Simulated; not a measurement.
# Sb2Ca3, r2SCANh: a self-consistent calculation at fixed positions

Program: an electronic-structure code (development build), plane waves with its own PAW datasets. The cell is a crystal's, with a point defect. It was generated, and needn't be a real material.

## Input

Lengths are in Å, energies in eV and positions fractional. Keys for the starting density, mixing and convergence are left out.

```yaml
crystal:
  lattice:
    - [0.021353, 4.833942, 0.007544]
    - [4.808001, 0.021353, -0.052455]
    - [2.506334, 2.414466, -8.48212]
  atoms:
    - { symbol: Sb, position: [0.160602, 0.141461, 0.731279] }
    - { symbol: Ca, position: [0.65713, 0.635739, 0.685059] }
    - { symbol: Ca, position: [0.330133, 0.336767, 0.333605] }
    - { symbol: Ca, position: [0.047221, 0.515253, 0.000788] }
    - { symbol: Sb, position: [0.844448, 0.90384, 0.288577] }
kpoints:
  mp_grid: { grid: [3, 3, 1], shift: [0, 0, 0] }
magnetization:
  spin_polarized: false
scf:
  occupations: { method: fermi_dirac }
hamiltonian:
  pseudopotentials: { kind: paw }
  xc: r2scanh
basis:
  ecutwfc: 500
```

## Result

The hybrid ran on the mesh above. Its free energy and density were then corrected to a 4×4×2 mesh, by adding the change that an r2SCAN run showed between the two meshes.

- Free energy: -18467.2960 eV per cell, -3693.4592 eV per atom (its zero depends on the PAW datasets)
- Valence electrons: 60
- k-points at the start of the run: 5
- Spin: not polarised

Electrons near each atom are the smooth valence density's integral over a sphere (radii in Å: Sb 1.40, Ca 1.40). The spheres may overlap, only waves up to 11 Å⁻¹ are summed, and the values aren't ionic charges.

| Atom | Electrons |
|---|---|
| Sb 1 | 13.15 |
| Ca 2 | 8.28 |
| Ca 3 | 8.28 |
| Ca 4 | 8.31 |
| Sb 5 | 13.13 |

Long-wave Fourier components of the smooth valence density, as its integral over the cell times exp(-iG·r), in electrons:

| h k l | d, Å | Re | Im |
|---|---|---|---|
| 0 0 1 | 8.458 | -4.19 | 0.73 |
| 1 0 0 | 4.652 | 12.6 | -2.66 |
| 0 1 1 | 4.651 | -1.20 | -2.10 |
| 1 0 1 | 4.644 | 16.6 | -3.40 |
| 0 1 0 | 4.598 | 1.70 | -2.57 |
| 0 0 2 | 4.229 | -22.5 | 3.57 |
| 0 1 2 | 3.698 | -12.0 | 5.40 |
| 1 0 -1 | 3.676 | -0.19 | -1.46 |
| 1 0 2 | 3.664 | 2.37 | -0.55 |
| 0 1 -1 | 3.619 | -10.1 | 3.71 |
| 1 1 1 | 3.424 | 25.6 | -1.10 |
| 1 -1 0 | 3.393 | 24.8 | 3.05 |
| 1 1 2 | 3.188 | -14.9 | 3.28 |
| 1 -1 -1 | 3.169 | -19.5 | -0.42 |

This state isn't known to be the ground state.
